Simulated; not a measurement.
# MnGa6Gd2, PBE: a self-consistent calculation at fixed positions

Program: an electronic-structure code (development build), plane waves with its own PAW datasets. The cell is strained, with displaced atoms. It was generated, and needn't be a real material.

## Input

Lengths are in Å, energies in eV and positions fractional. Keys for the starting density, mixing and convergence are left out.

```yaml
crystal:
  lattice:
    - [0.025822, 4.439656, 4.41119]
    - [4.469197, -0.000923, 4.437935]
    - [4.459807, 4.457011, 0.008467]
  atoms:
    - { symbol: Mn, position: [0.491248, 0.501356, 0.511462] }
    - { symbol: Ga, position: [0.756995, 0.245288, 0.20836] }
    - { symbol: Ga, position: [0.165815, 0.792068, 0.226362] }
    - { symbol: Ga, position: [0.201767, 0.786255, 0.775412] }
    - { symbol: Ga, position: [0.76345, 0.226219, 0.814475] }
    - { symbol: Ga, position: [0.203086, 0.205735, 0.776197] }
    - { symbol: Ga, position: [0.786162, 0.768098, 0.226764] }
    - { symbol: Gd, position: [0.264179, 0.276933, 0.251349] }
    - { symbol: Gd, position: [0.723048, 0.76648, 0.753998] }
kpoints:
  mp_grid: { grid: [4, 4, 4], shift: [0.5, 0.0, 0.0] }
magnetization:
  spin_polarized: false
scf:
  occupations: { method: fermi_dirac }
  lower_state_search: "off"
hamiltonian:
  pseudopotentials: { kind: paw }
  xc: pbe
basis:
  ecutwfc: 420
```

## Result

- Free energy: -45250.9245 eV per cell, -5027.8805 eV per atom (its zero depends on the PAW datasets)
- Energy extrapolated to zero smearing: -45250.0345 eV per cell
- Valence electrons: 129
- k-points at the start of the run: 32
- Spin: not polarised

Electrons near each atom are the smooth valence density's integral over a sphere (radii in Å: Mn 1.40, Ga 1.40, Gd 1.40). The spheres may overlap, only waves up to 11 Å⁻¹ are summed, and the values aren't ionic charges.

| Atom | Electrons |
|---|---|
| Mn 1 | 14.48 |
| Ga 2 | 12.13 |
| Ga 3 | 12.11 |
| Ga 4 | 12.10 |
| Ga 5 | 12.16 |
| Ga 6 | 12.12 |
| Ga 7 | 12.13 |
| Gd 8 | 15.88 |
| Gd 9 | 15.87 |

Long-wave Fourier components of the smooth valence density, as its integral over the cell times exp(-iG·r), in electrons:

| h k l | d, Å | Re | Im |
|---|---|---|---|
| 0 1 0 | 5.141 | -2.24 | 0.04 |
| 1 1 1 | 5.140 | 9.97 | 1.16 |
| 0 0 1 | 5.127 | 1.42 | 0.36 |
| 1 0 0 | 5.100 | -0.59 | 1.32 |
| 0 1 1 | 4.452 | 7.94 | 1.74 |
| 1 0 1 | 4.449 | 10.2 | 1.87 |
| 1 1 0 | 4.420 | 9.28 | 5.14 |
| 1 1 2 | 3.153 | 18.5 | -3.01 |
| 1 2 1 | 3.149 | 15.9 | -8.87 |
| 0 1 -1 | 3.142 | 16.8 | -7.50 |
| 1 -1 0 | 3.141 | 17.7 | -4.95 |
| 2 1 1 | 3.129 | 20.1 | -3.24 |
| 1 0 -1 | 3.124 | 15.3 | 6.87 |
| 1 2 2 | 2.690 | -8.17 | 1.58 |

This state isn't known to be the ground state.
